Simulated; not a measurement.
# C2Cl6F6Si2, r2SCAN: a self-consistent calculation at fixed positions

Program: an electronic-structure code (development build), plane waves with its own PAW datasets. The cell is strained, with displaced atoms. It was generated, and needn't be a real material.

## Input

Lengths are in Å, energies in eV and positions fractional. Keys for the starting density, mixing and convergence are left out.

```yaml
crystal:
  lattice:
    - [5.645845, 4.849454, -0.136352]
    - [5.54375, -4.722757, -0.263529]
    - [0.497576, -0.081091, -6.18048]
  atoms:
    - { symbol: C, position: [0.342807, 0.359822, 0.24562] }
    - { symbol: C, position: [0.650784, 0.646461, 0.748991] }
    - { symbol: Cl, position: [0.287731, 0.947665, 0.193935] }
    - { symbol: Cl, position: [0.062674, 0.698969, 0.792308] }
    - { symbol: Cl, position: [0.699326, 0.046658, 0.825745] }
    - { symbol: Cl, position: [0.944393, 0.294198, 0.203426] }
    - { symbol: F, position: [0.374795, 0.370069, 0.015208] }
    - { symbol: F, position: [0.630168, 0.639312, 0.967109] }
    - { symbol: Cl, position: [0.171395, 0.175333, 0.647311] }
    - { symbol: Cl, position: [0.819669, 0.835841, 0.36512] }
    - { symbol: Si, position: [0.191898, 0.191549, 0.319792] }
    - { symbol: Si, position: [0.801189, 0.819134, 0.676944] }
    - { symbol: F, position: [0.513396, 0.281557, 0.318112] }
    - { symbol: F, position: [0.712722, 0.480797, 0.682816] }
    - { symbol: F, position: [0.4743, 0.715546, 0.685061] }
    - { symbol: F, position: [0.299701, 0.525471, 0.307472] }
kpoints:
  mp_grid: { grid: [3, 3, 3], shift: [0.5, 0.5, 0.5] }
magnetization:
  spin_polarized: false
scf:
  occupations: { method: fermi_dirac }
  lower_state_search: "off"
hamiltonian:
  pseudopotentials: { kind: paw }
  xc: r2scan
basis:
  ecutwfc: 500
```

## Result

- Free energy: -13147.5863 eV per cell, -821.7241 eV per atom (its zero depends on the PAW datasets)
- Energy extrapolated to zero smearing: -13147.5863 eV per cell
- Valence electrons: 100
- k-points at the start of the run: 14
- Spin: not polarised

Electrons near each atom are the smooth valence density's integral over a sphere (radii in Å: C 1.06, Cl 1.28, F 0.96, Si 1.40). The spheres may overlap, only waves up to 11 Å⁻¹ are summed, and the values aren't ionic charges.

| Atom | Electrons |
|---|---|
| C 1 | 5.46 |
| C 2 | 5.56 |
| Cl 3 | 6.31 |
| Cl 4 | 6.24 |
| Cl 5 | 6.32 |
| Cl 6 | 6.31 |
| F 7 | 6.80 |
| F 8 | 6.89 |
| Cl 9 | 6.32 |
| Cl 10 | 6.39 |
| Si 11 | 4.69 |
| Si 12 | 4.73 |
| F 13 | 6.83 |
| F 14 | 6.89 |
| F 15 | 6.82 |
| F 16 | 6.92 |

Long-wave Fourier components of the smooth valence density, as its integral over the cell times exp(-iG·r), in electrons:

| h k l | d, Å | Re | Im |
|---|---|---|---|
| 1 0 0 | 7.342 | -14.3 | -0.54 |
| 0 1 0 | 7.166 | -12.7 | 0.44 |
| 0 0 1 | 6.157 | 0.79 | 0.73 |
| 1 1 0 | 5.559 | -2.53 | 0.04 |
| 0 1 1 | 4.909 | -22.6 | -1.07 |
| 1 0 1 | 4.851 | -22.6 | -0.35 |
| 1 -1 0 | 4.784 | 23.7 | 1.44 |
| 1 0 -1 | 4.595 | 13.4 | 0.02 |
| 0 1 -1 | 4.463 | 15.3 | 0.50 |
| 1 1 1 | 4.388 | 14.2 | -0.32 |
| 1 1 -1 | 3.907 | -13.4 | 1.53 |
| 1 -1 -1 | 3.830 | -0.17 | 0.72 |
| 1 -1 1 | 3.727 | 0.62 | 0.66 |
| 2 0 0 | 3.671 | -9.26 | 0.29 |

This state isn't known to be the ground state.
